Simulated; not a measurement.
# Sr2AgMnBi2, a composed functional: a self-consistent calculation at fixed positions

Program: an electronic-structure code (development build), plane waves with its own PAW datasets. The cell is a crystal's, with a point defect. It was generated, and needn't be a real material.

## Input

Lengths are in Å, energies in eV and positions fractional. Keys for the starting density, mixing and convergence are left out.

```yaml
crystal:
  lattice:
    - [4.690874, -0.005172, -0.006348]
    - [-2.349916, 4.059268, 0.004966]
    - [-0.01104, 0.003598, 8.144316]
  atoms:
    - { symbol: Sr, position: [0.005136, 0.024496, 0.007331] }
    - { symbol: Sr, position: [0.976176, 0.971747, 0.481507] }
    - { symbol: Ag, position: [0.326201, 0.671508, 0.233776] }
    - { symbol: Mn, position: [0.690223, 0.330897, 0.740222] }
    - { symbol: Bi, position: [0.303863, 0.640993, 0.763386] }
    - { symbol: Bi, position: [0.681019, 0.327175, 0.242379] }
kpoints:
  mp_grid: { grid: [5, 5, 3], shift: [0.5, 0.5, 0.0] }
magnetization:
  spin_polarized: false
scf:
  occupations: { method: fermi_dirac }
  lower_state_search: "off"
hamiltonian:
  pseudopotentials: { kind: paw }
  xc: { exchange: r2scan, correlation: pbesol }
basis:
  ecutwfc: 500
```

## Result

- Free energy: -43495.4929 eV per cell, -7249.2488 eV per atom (its zero depends on the PAW datasets)
- Energy extrapolated to zero smearing: -43495.4015 eV per cell
- Valence electrons: 84
- k-points at the start of the run: 38
- Spin: not polarised

Electrons near each atom are the smooth valence density's integral over a sphere (radii in Å: Sr 1.40, Ag 1.40, Mn 1.40, Bi 1.40). The spheres may overlap, only waves up to 11 Å⁻¹ are summed, and the values aren't ionic charges.

| Atom | Electrons |
|---|---|
| Sr 1 | 8.11 |
| Sr 2 | 8.06 |
| Ag 3 | 18.28 |
| Mn 4 | 14.31 |
| Bi 5 | 13.11 |
| Bi 6 | 13.18 |

Long-wave Fourier components of the smooth valence density, as its integral over the cell times exp(-iG·r), in electrons:

| h k l | d, Å | Re | Im |
|---|---|---|---|
| 0 0 1 | 8.144 | 2.80 | -5.01 |
| 0 0 2 | 4.072 | -35.1 | -2.92 |
| 1 -1 0 | 4.065 | -15.6 | 4.23 |
| 1 0 0 | 4.057 | -6.86 | -1.62 |
| 0 1 0 | 4.057 | -12.3 | 1.60 |
| 1 -1 -1 | 3.641 | -5.94 | 2.31 |
| 1 0 -1 | 3.634 | 4.80 | -5.63 |
| 1 -1 1 | 3.633 | 3.85 | 3.52 |
| 0 1 1 | 3.632 | 5.83 | -1.11 |
| 0 1 -1 | 3.630 | -7.79 | 1.62 |
| 1 0 1 | 3.629 | -6.40 | -1.04 |
| 1 -1 -2 | 2.881 | 30.7 | -4.73 |
| 1 0 -2 | 2.877 | 22.8 | -0.04 |
| 0 1 2 | 2.875 | 26.6 | 1.10 |

This state isn't known to be the ground state.
